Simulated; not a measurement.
# Mg2S2O8, a composed functional: a self-consistent calculation at fixed positions

Program: an electronic-structure code (development build), plane waves with its own PAW datasets. The cell is strained, with displaced atoms. It was generated, and needn't be a real material.

## Input

Lengths are in Å, energies in eV and positions fractional. Keys for the starting density, mixing and convergence are left out.

```yaml
crystal:
  lattice:
    - [2.584249, 3.794157, 0.068324]
    - [2.601898, -3.805752, -0.016198]
    - [-0.065428, -0.069707, -6.519698]
  atoms:
    - { symbol: Mg, position: [0.002346, 0.001847, 0.992282] }
    - { symbol: Mg, position: [0.998186, 0.976216, 0.492137] }
    - { symbol: S, position: [0.374869, 0.661848, 0.74572] }
    - { symbol: S, position: [0.667912, 0.380532, 0.238448] }
    - { symbol: O, position: [0.252398, 0.767215, 0.906725] }
    - { symbol: O, position: [0.7598, 0.246405, 0.452241] }
    - { symbol: O, position: [0.723728, 0.256669, 0.072368] }
    - { symbol: O, position: [0.282181, 0.788381, 0.566276] }
    - { symbol: O, position: [0.710286, 0.750549, 0.773701] }
    - { symbol: O, position: [0.325929, 0.260399, 0.257071] }
    - { symbol: O, position: [0.769608, 0.708593, 0.236703] }
    - { symbol: O, position: [0.260661, 0.345528, 0.7709] }
kpoints:
  mp_grid: { grid: [4, 4, 3], shift: [0.5, 0.5, 0.0] }
magnetization:
  spin_polarized: false
scf:
  occupations: { method: fermi_dirac }
  lower_state_search: "off"
hamiltonian:
  pseudopotentials: { kind: paw }
  xc: { exchange: r2scan, correlation: pbe }
basis:
  ecutwfc: 500
```

## Result

- Free energy: -10214.8852 eV per cell, -851.2404 eV per atom (its zero depends on the PAW datasets)
- Energy extrapolated to zero smearing: -10214.8852 eV per cell
- Valence electrons: 80
- k-points at the start of the run: 24
- Spin: not polarised

Electrons near each atom are the smooth valence density's integral over a sphere (radii in Å: Mg 1.40, S 1.32, O 0.95). The spheres may overlap, only waves up to 11 Å⁻¹ are summed, and the values aren't ionic charges.

| Atom | Electrons |
|---|---|
| Mg 1 | 9.51 |
| Mg 2 | 9.58 |
| S 3 | 11.80 |
| S 4 | 10.98 |
| O 5 | 6.25 |
| O 6 | 5.86 |
| O 7 | 6.30 |
| O 8 | 6.14 |
| O 9 | 6.11 |
| O 10 | 6.06 |
| O 11 | 6.15 |
| O 12 | 6.21 |

Long-wave Fourier components of the smooth valence density, as the integral over the cell of the density times exp(-iG·r), in electrons:

| h k l | d, Å | Re | Im |
|---|---|---|---|
| 0 0 1 | 6.518 | 1.18 | 1.23 |
| 0 1 0 | 4.293 | 8.57 | 2.22 |
| 1 0 0 | 4.273 | 6.66 | 0.82 |
| 1 -1 0 | 3.799 | 12.2 | -2.46 |
| 1 0 -1 | 3.622 | -13.9 | 1.29 |
| 0 1 -1 | 3.592 | 12.3 | -0.73 |
| 0 1 1 | 3.578 | -15.2 | -0.28 |
| 1 0 1 | 3.527 | 13.0 | 0.01 |
| 1 -1 -1 | 3.314 | 14.5 | 0.92 |
| 0 0 2 | 3.259 | 2.84 | 3.10 |
| 1 -1 1 | 3.252 | -9.81 | -1.54 |
| 1 0 -2 | 2.628 | 14.4 | -1.08 |
| 0 1 -2 | 2.601 | 20.9 | -2.44 |
| 1 1 0 | 2.593 | 17.5 | 1.25 |

This state isn't known to be the ground state.
